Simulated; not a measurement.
# Se8Al4Li4, r2SCAN: a self-consistent calculation at fixed positions

Program: an electronic-structure code (development build), plane waves with its own PAW datasets. The cell is a slab in vacuum. It was generated, and needn't be a real material.

## Input

Lengths are in Å, energies in eV and positions fractional. Keys for the starting density, mixing and convergence are left out.

```yaml
crystal:
  lattice:
    - [8.171344, 0.0, 0.0]
    - [-0.132235, -9.373614, 0.0]
    - [0.0, 0.0, 14.454497]
  atoms:
    - { symbol: Se, position: [0.105396, 0.182079, 0.090246] }
    - { symbol: Se, position: [0.870171, 0.364207, 0.290372] }
    - { symbol: Se, position: [0.607776, 0.623252, 0.122899] }
    - { symbol: Se, position: [0.388528, 0.92482, 0.248644] }
    - { symbol: Se, position: [0.129325, 0.601001, 0.1371] }
    - { symbol: Se, position: [0.84679, 0.924875, 0.235814] }
    - { symbol: Se, position: [0.627548, 0.184444, 0.062384] }
    - { symbol: Se, position: [0.347511, 0.336668, 0.297146] }
    - { symbol: Al, position: [0.116296, 0.350311, 0.197791] }
    - { symbol: Al, position: [0.881, 0.046136, 0.082841] }
    - { symbol: Al, position: [0.610615, 0.801683, 0.245634] }
    - { symbol: Al, position: [0.375325, 0.634212, 0.039919] }
    - { symbol: Li, position: [0.607665, 0.384276, 0.192088] }
    - { symbol: Li, position: [0.385768, 0.051629, 0.097792] }
    - { symbol: Li, position: [0.099917, 0.785082, 0.257693] }
    - { symbol: Li, position: [0.881717, 0.625948, 0.033335] }
kpoints:
  mp_grid: { grid: [3, 2, 1], shift: [0.0, 0.5, 0.0] }
magnetization:
  spin_polarized: false
scf:
  occupations: { method: fermi_dirac }
  lower_state_search: "off"
hamiltonian:
  pseudopotentials: { kind: paw }
  xc: r2scan
basis:
  ecutwfc: 500
```

## Result

- Free energy: -46815.3326 eV per cell, -2925.9583 eV per atom (its zero depends on the PAW datasets)
- Energy extrapolated to zero smearing: -46815.1740 eV per cell
- Valence electrons: 152
- k-points at the start of the run: 3
- Spin: not polarised

Electrons near each atom are the smooth valence density's integral over a sphere (radii in Å: Se 1.40, Al 1.40, Li 1.40). The spheres may overlap, only waves up to 11 Å⁻¹ are summed, and the values aren't ionic charges.

| Atom | Electrons |
|---|---|
| Se 1 | 15.32 |
| Se 2 | 14.90 |
| Se 3 | 15.25 |
| Se 4 | 15.15 |
| Se 5 | 15.12 |
| Se 6 | 15.17 |
| Se 7 | 15.00 |
| Se 8 | 14.91 |
| Al 9 | 2.33 |
| Al 10 | 2.05 |
| Al 11 | 2.35 |
| Al 12 | 1.95 |
| Li 13 | 2.72 |
| Li 14 | 2.72 |
| Li 15 | 2.62 |
| Li 16 | 2.43 |

Long-wave Fourier components of the smooth valence density, as its integral over the cell times exp(-iG·r), in electrons:

| h k l | d, Å | Re | Im |
|---|---|---|---|
| 0 0 1 | 14.454 | 54.1 | -114 |
| 0 1 0 | 9.374 | -2.22 | -16.2 |
| 1 0 0 | 8.171 | -1.52 | 1.25 |
| 0 1 1 | 7.865 | -6.10 | -1.42 |
| 0 1 -1 | 7.865 | 7.89 | -4.24 |
| 0 0 2 | 7.227 | -42.3 | -50.3 |
| 1 0 1 | 7.113 | -2.53 | 3.47 |
| 1 0 -1 | 7.113 | 0.23 | 4.58 |
| 1 -1 0 | 6.203 | -2.66 | 6.81 |
| 1 1 0 | 6.117 | -6.21 | -0.62 |
| 0 1 2 | 5.723 | 6.32 | -8.28 |
| 0 1 -2 | 5.723 | -11.9 | -9.32 |
| 1 -1 1 | 5.700 | 5.24 | 4.25 |
| 1 -1 -1 | 5.700 | -6.49 | 2.37 |

This state isn't known to be the ground state.
